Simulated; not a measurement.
# KB2Er, r2SCAN: a self-consistent calculation at fixed positions

Program: an electronic-structure code (development build), plane waves with its own PAW datasets. The cell is a known structure type with other elements put in, at an estimated volume. It was generated, and needn't be a real material.

## Input

Lengths are in Å, energies in eV and positions fractional. Keys for the starting density, mixing and convergence are left out.

```yaml
crystal:
  lattice:
    - [3.432268, 0.0, 0.0]
    - [-1.716134, 2.972434, 0.0]
    - [0.0, -1.981619, 6.197425]
  atoms:
    - { symbol: K, position: [0.0, 0.0, 0.0] }
    - { symbol: B, position: [0.24, 0.48, 0.72] }
    - { symbol: B, position: [0.76, 0.52, 0.28] }
    - { symbol: Er, position: [0.5, 0.0, 0.5] }
kpoints:
  mp_grid: { grid: [6, 6, 3], shift: [0.0, 0.5, 0.5] }
magnetization:
  spin_polarized: false
scf:
  occupations: { method: fermi_dirac }
  lower_state_search: standard
hamiltonian:
  pseudopotentials: { kind: paw }
  xc: r2scan
basis:
  ecutwfc: 500
```

## Result

- Free energy: -13945.5729 eV per cell, -3486.3932 eV per atom (its zero depends on the PAW datasets)
- Energy extrapolated to zero smearing: -13945.3832 eV per cell
- Valence electrons: 37
- k-points at the start of the run: 33
- Spin: not polarised

Electrons near each atom are the smooth valence density's integral over a sphere (radii in Å: K 1.40, B 1.15, Er 1.40). The spheres may overlap, only waves up to 11 Å⁻¹ are summed, and the values aren't ionic charges.

| Atom | Electrons |
|---|---|
| K 1 | 8.14 |
| B 2 | 2.57 |
| B 3 | 2.57 |
| Er 4 | 20.40 |

Long-wave Fourier components of the smooth valence density, as its integral over the cell times exp(-iG·r), in electrons:

| h k l | d, Å | Re | Im |
|---|---|---|---|
| 0 0 1 | 6.197 | -13.0 | 0.00 |
| 0 0 2 | 3.099 | 17.4 | 0.00 |
| 0 1 -1 | 2.935 | -9.08 | 0.00 |
| 1 0 0 | 2.935 | -9.08 | 0.00 |
| 1 -1 0 | 2.935 | -9.08 | 0.00 |
| 0 1 0 | 2.831 | 16.3 | 0.00 |
| 1 0 -1 | 2.831 | 16.3 | 0.00 |
| 1 -1 1 | 2.831 | 16.3 | 0.00 |
| 0 1 -2 | 2.504 | 18.7 | 0.00 |
| 1 0 1 | 2.504 | 18.7 | 0.00 |
| 1 -1 -1 | 2.504 | 18.7 | 0.00 |
| 0 1 1 | 2.322 | -7.61 | 0.00 |
| 1 0 -2 | 2.322 | -7.61 | 0.00 |
| 1 -1 2 | 2.322 | -7.61 | 0.00 |

This state isn't known to be the ground state.
